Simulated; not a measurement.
# Tb3Pd3Au3, a composed functional +U: a self-consistent calculation at fixed positions

Program: an electronic-structure code (development build), plane waves with its own PAW datasets. The cell is a known structure type with other elements put in, then strained and with its atoms displaced. It was generated, and needn't be a real material.

## Input

Lengths are in Å, energies in eV and positions fractional. Keys for the starting density, mixing and convergence are left out.

```yaml
crystal:
  lattice:
    - [3.636952, 6.299683, -0.115436]
    - [-3.895274, 6.448825, -0.243203]
    - [0.062161, -0.100739, 3.55385]
  atoms:
    - { symbol: Tb, position: [0.576907, 0.442725, 0.483558] }
    - { symbol: Tb, position: [0.417739, 0.945168, 0.582172] }
    - { symbol: Tb, position: [0.964361, 0.576825, 0.456503] }
    - { symbol: Pd, position: [0.96771, 0.028336, 0.496066] }
    - { symbol: Au, position: [0.259408, 0.741817, 0.953909] }
    - { symbol: Au, position: [0.77098, 0.982041, 0.991766] }
    - { symbol: Au, position: [0.926668, 0.259678, 0.997482] }
    - { symbol: Pd, position: [0.304759, 0.325644, 0.969768] }
    - { symbol: Pd, position: [0.686168, 0.656902, 0.944532] }
kpoints:
  mp_grid: { grid: [3, 3, 5], shift: [0.0, 0.0, 0.0] }
magnetization:
  spin_polarized: false
scf:
  occupations: { method: methfessel_paxton, width: 0.0944 }
hamiltonian:
  pseudopotentials: { kind: paw }
  xc: { exchange: { rpbe: 0.31, pbe: 0.69 }, correlation: lda }
  hubbard:
    projectors: all-electron-ortho-atomic
    sites: [{ species: Au, l: d, u_eff: 6.6 }]
basis:
  ecutwfc: 420
```

## Result

- Free energy: -90870.8889 eV per cell, -10096.7654 eV per atom (its zero depends on the PAW datasets)
- Energy extrapolated to zero smearing: -90870.8948 eV per cell
- Valence electrons: 168
- k-points at the start of the run: 23
- Spin: not polarised

Electrons near each atom are the smooth valence density's integral over a sphere (radii in Å: Tb 1.40, Pd 1.40, Au 1.40). The spheres may overlap, only waves up to 11 Å⁻¹ are summed, and the values aren't ionic charges.

| Atom | Electrons |
|---|---|
| Tb 1 | 17.10 |
| Tb 2 | 17.08 |
| Tb 3 | 17.15 |
| Pd 4 | 17.94 |
| Au 5 | 18.14 |
| Au 6 | 18.25 |
| Au 7 | 18.40 |
| Pd 8 | 17.34 |
| Pd 9 | 17.90 |

Eigenvalues of the Hubbard occupation matrices (for one spin):

- Au 5 5d: 0.97 0.97 0.98 0.98 0.98
- Au 6 5d: 0.98 0.98 0.98 0.98 0.99
- Au 7 5d: 0.97 0.97 0.98 0.98 0.98

Long-wave Fourier components of the smooth valence density, as its integral over the cell times exp(-iG·r), in electrons:

| h k l | d, Å | Re | Im |
|---|---|---|---|
| 0 1 0 | 6.590 | -0.15 | 5.67 |
| 1 0 0 | 6.370 | 7.53 | 13.6 |
| 1 1 0 | 6.363 | 9.64 | -10.5 |
| 1 -1 0 | 3.762 | 7.42 | 10.3 |
| 1 2 0 | 3.758 | 17.1 | -0.09 |
| 2 1 0 | 3.636 | 12.6 | 6.38 |
| 0 0 1 | 3.548 | 14.9 | 13.0 |
| 0 2 0 | 3.295 | 12.8 | 3.36 |
| 0 1 -1 | 3.202 | 4.68 | -9.36 |
| 2 0 0 | 3.185 | 0.57 | 24.2 |
| 2 2 0 | 3.182 | 18.5 | -6.07 |
| 1 1 -1 | 3.175 | -10.3 | 8.88 |
| 1 0 -1 | 3.100 | -5.47 | 9.53 |
| 1 0 1 | 3.100 | 5.33 | -10.1 |

This state isn't known to be the ground state.
